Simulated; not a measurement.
# S4Ga2Ag2, r2SCAN: a self-consistent calculation at fixed positions

Program: an electronic-structure code (development build), plane waves with its own PAW datasets. The cell matches entry 1509349 of the Crystallography Open Database, at 1.039 times its volume per atom.

## Input

Lengths are in Å, energies in eV and positions fractional. Keys for the starting density, mixing and convergence are left out.

```yaml
crystal:
  lattice:
    - [4.067589, 4.058979, 0.0]
    - [4.067589, -4.058979, 0.0]
    - [3.916008, 0.0, -4.937235]
  atoms:
    - { symbol: S, position: [0.998, 0.68, 0.773] }
    - { symbol: S, position: [0.68, 0.998, 0.273] }
    - { symbol: Ga, position: [0.6173, 0.3747, 0.989] }
    - { symbol: Ga, position: [0.3747, 0.6173, 0.489] }
    - { symbol: S, position: [0.511, 0.275, 0.713] }
    - { symbol: S, position: [0.275, 0.511, 0.213] }
    - { symbol: Ag, position: [0.0947, 0.9053, 0.0] }
    - { symbol: Ag, position: [0.9053, 0.0947, 0.5] }
kpoints:
  mp_grid: { grid: [4, 4, 4], shift: [0.5, 0.5, 0.5] }
magnetization:
  spin_polarized: false
scf:
  occupations: { method: fermi_dirac }
  lower_state_search: "off"
hamiltonian:
  pseudopotentials: { kind: paw }
  xc: r2scan
basis:
  ecutwfc: 500
```

## Result

- Free energy: -26416.5194 eV per cell, -3302.0649 eV per atom (its zero depends on the PAW datasets)
- Energy extrapolated to zero smearing: -26416.5194 eV per cell
- Valence electrons: 88
- k-points at the start of the run: 20
- Spin: not polarised

Electrons near each atom are the smooth valence density's integral over a sphere (radii in Å: S 1.32, Ga 1.40, Ag 1.40). The spheres may overlap, only waves up to 11 Å⁻¹ are summed, and the values aren't ionic charges.

| Atom | Electrons |
|---|---|
| S 1 | 5.51 |
| S 2 | 5.51 |
| Ga 3 | 12.35 |
| Ga 4 | 12.35 |
| S 5 | 5.46 |
| S 6 | 5.46 |
| Ag 7 | 18.12 |
| Ag 8 | 18.12 |

Long-wave Fourier components of the smooth valence density, as the integral over the cell of the density times exp(-iG·r), in electrons:

| h k l | d, Å | Re | Im |
|---|---|---|---|
| 0 1 0 | 5.013 | 8.25 | -0.42 |
| 1 0 0 | 5.013 | 8.25 | -0.42 |
| 0 1 1 | 4.920 | 0.30 | 2.00 |
| 1 0 1 | 4.920 | -0.30 | -2.00 |
| 1 -1 0 | 4.059 | 9.61 | 0.00 |
| 1 1 0 | 3.187 | 43.7 | 11.8 |
| 1 -1 1 | 3.135 | 11.9 | -42.0 |
| 1 -1 -1 | 3.135 | -11.9 | -42.0 |
| 1 1 2 | 3.092 | 46.1 | -7.46 |
| 0 1 -1 | 2.883 | -1.85 | 4.05 |
| 1 0 -1 | 2.883 | 1.85 | -4.05 |
| 0 2 1 | 2.873 | -0.73 | 31.2 |
| 2 0 1 | 2.873 | 0.73 | -31.2 |
| 0 1 2 | 2.830 | 7.25 | -0.59 |

This state isn't known to be the ground state.
